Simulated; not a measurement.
# LaBe3Ni2, BLYP: a self-consistent calculation at fixed positions

Program: an electronic-structure code (development build), plane waves with its own PAW datasets. The cell is disordered. It was generated, and needn't be a real material.

## Input

Lengths are in Å, energies in eV and positions fractional. Keys for the starting density, mixing and convergence are left out.

```yaml
crystal:
  lattice:
    - [4.250557, 0.229031, -0.532825]
    - [-0.323257, 5.381649, -0.062081]
    - [0.350652, -1.066932, 3.937183]
  atoms:
    - { symbol: La, position: [0.539793, 0.081672, 0.083266] }
    - { symbol: Be, position: [0.059606, 0.155228, 0.518364] }
    - { symbol: Be, position: [0.26481, 0.8066, 0.469487] }
    - { symbol: Be, position: [0.349018, 0.476783, 0.618265] }
    - { symbol: Ni, position: [0.762911, 0.7154, 0.458282] }
    - { symbol: Ni, position: [0.856919, 0.491951, 0.882068] }
kpoints:
  mp_grid: { grid: [4, 4, 5], shift: [0.5, 0.5, 0.5] }
magnetization:
  spin_polarized: false
scf:
  occupations: { method: fermi_dirac, width: 0.0724 }
  lower_state_search: "off"
hamiltonian:
  pseudopotentials: { kind: paw }
  xc: blyp
basis:
  ecutwfc: 420
```

## Result

- Free energy: -18243.0574 eV per cell, -3040.5096 eV per atom (its zero depends on the PAW datasets)
- Energy extrapolated to zero smearing: -18243.0169 eV per cell
- Valence electrons: 53
- k-points at the start of the run: 40
- Spin: not polarised

Electrons near each atom are the smooth valence density's integral over a sphere (radii in Å: La 1.40, Be 1.31, Ni 1.38). The spheres may overlap, only waves up to 11 Å⁻¹ are summed, and the values aren't ionic charges.

| Atom | Electrons |
|---|---|
| La 1 | 8.34 |
| Be 2 | 2.09 |
| Be 3 | 2.16 |
| Be 4 | 1.97 |
| Ni 5 | 17.76 |
| Ni 6 | 17.62 |

Long-wave Fourier components of the smooth valence density, as its integral over the cell times exp(-iG·r), in electrons:

| h k l | d, Å | Re | Im |
|---|---|---|---|
| 0 1 0 | 5.181 | -13.3 | 11.3 |
| 1 0 0 | 4.284 | 4.96 | 26.8 |
| 0 0 1 | 3.929 | -1.30 | 4.04 |
| 0 1 -1 | 3.656 | -7.33 | -4.68 |
| 1 -1 0 | 3.333 | 0.06 | -15.4 |
| 1 1 0 | 3.271 | -24.6 | -10.7 |
| 1 0 -1 | 2.974 | 4.64 | -10.3 |
| 1 1 -1 | 2.830 | -3.72 | -3.18 |
| 1 0 1 | 2.824 | -1.10 | 3.65 |
| 0 1 1 | 2.782 | -1.32 | -24.3 |
| 1 -1 1 | 2.734 | -16.5 | -11.7 |
| 0 2 0 | 2.590 | 2.58 | -6.45 |
| 0 2 -1 | 2.505 | 24.6 | -6.74 |
| 1 -1 -1 | 2.385 | -23.7 | 3.00 |

This state isn't known to be the ground state.
